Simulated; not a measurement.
# B4N6Na2, a composed functional: a self-consistent calculation at fixed positions

Program: an electronic-structure code (development build), plane waves with its own PAW datasets. The cell is a known structure type with other elements put in, at an estimated volume. It was generated, and needn't be a real material.

## Input

Lengths are in Å, energies in eV and positions fractional. Keys for the starting density, mixing and convergence are left out.

```yaml
crystal:
  lattice:
    - [4.348148, 2.526776, 0.0]
    - [4.348148, -2.526776, 0.0]
    - [0.0, 0.0, -4.480411]
  atoms:
    - { symbol: B, position: [0.019, 0.323, 0.0] }
    - { symbol: B, position: [0.981, 0.677, 0.5] }
    - { symbol: B, position: [0.677, 0.981, 0.0] }
    - { symbol: B, position: [0.323, 0.019, 0.5] }
    - { symbol: "N", position: [0.077, 0.373, 0.627] }
    - { symbol: "N", position: [0.923, 0.627, 0.127] }
    - { symbol: "N", position: [0.627, 0.923, 0.627] }
    - { symbol: "N", position: [0.373, 0.077, 0.127] }
    - { symbol: "N", position: [0.195, 0.805, 0.524] }
    - { symbol: "N", position: [0.805, 0.195, 0.024] }
    - { symbol: Na, position: [0.343, 0.657, 0.025] }
    - { symbol: Na, position: [0.657, 0.343, 0.525] }
kpoints:
  mp_grid: { grid: [4, 4, 4], shift: [0.5, 0.5, 0.5] }
magnetization:
  spin_polarized: false
scf:
  occupations: { method: fermi_dirac }
  lower_state_search: "off"
hamiltonian:
  pseudopotentials: { kind: paw }
  xc: { exchange: r2scan, correlation: pbe }
basis:
  ecutwfc: 500
```

## Result

- Free energy: -5915.7773 eV per cell, -492.9814 eV per atom (its zero depends on the PAW datasets)
- Energy extrapolated to zero smearing: -5915.6751 eV per cell
- Valence electrons: 60
- k-points at the start of the run: 12
- Spin: not polarised

Electrons near each atom are the smooth valence density's integral over a sphere (radii in Å: B 1.15, N 1.02, Na 1.40). The spheres may overlap, only waves up to 11 Å⁻¹ are summed, and the values aren't ionic charges.

| Atom | Electrons |
|---|---|
| B 1 | 4.02 |
| B 2 | 4.02 |
| B 3 | 4.02 |
| B 4 | 4.02 |
| N 5 | 5.12 |
| N 6 | 5.12 |
| N 7 | 5.12 |
| N 8 | 5.12 |
| N 9 | 5.12 |
| N 10 | 5.12 |
| Na 11 | 8.70 |
| Na 12 | 8.70 |

Long-wave Fourier components of the smooth valence density, as its integral over the cell times exp(-iG·r), in electrons:

| h k l | d, Å | Re | Im |
|---|---|---|---|
| 0 1 0 | 4.369 | -1.78 | 0.00 |
| 1 0 0 | 4.369 | -1.78 | 0.00 |
| 1 1 0 | 4.348 | 3.52 | 0.00 |
| 0 1 1 | 3.128 | 2.07 | 3.76 |
| 0 1 -1 | 3.128 | -2.07 | 3.76 |
| 1 0 1 | 3.128 | -2.07 | -3.76 |
| 1 0 -1 | 3.128 | 2.07 | -3.76 |
| 1 -1 0 | 2.527 | -14.0 | 0.00 |
| 1 2 0 | 2.514 | -9.91 | 0.00 |
| 2 1 0 | 2.514 | -9.91 | 0.00 |
| 0 0 2 | 2.240 | 18.4 | -15.2 |
| 1 -1 1 | 2.201 | -4.63 | 9.22 |
| 1 -1 -1 | 2.201 | 4.63 | 9.22 |
| 1 2 1 | 2.193 | -1.73 | 4.37 |

This state isn't known to be the ground state.
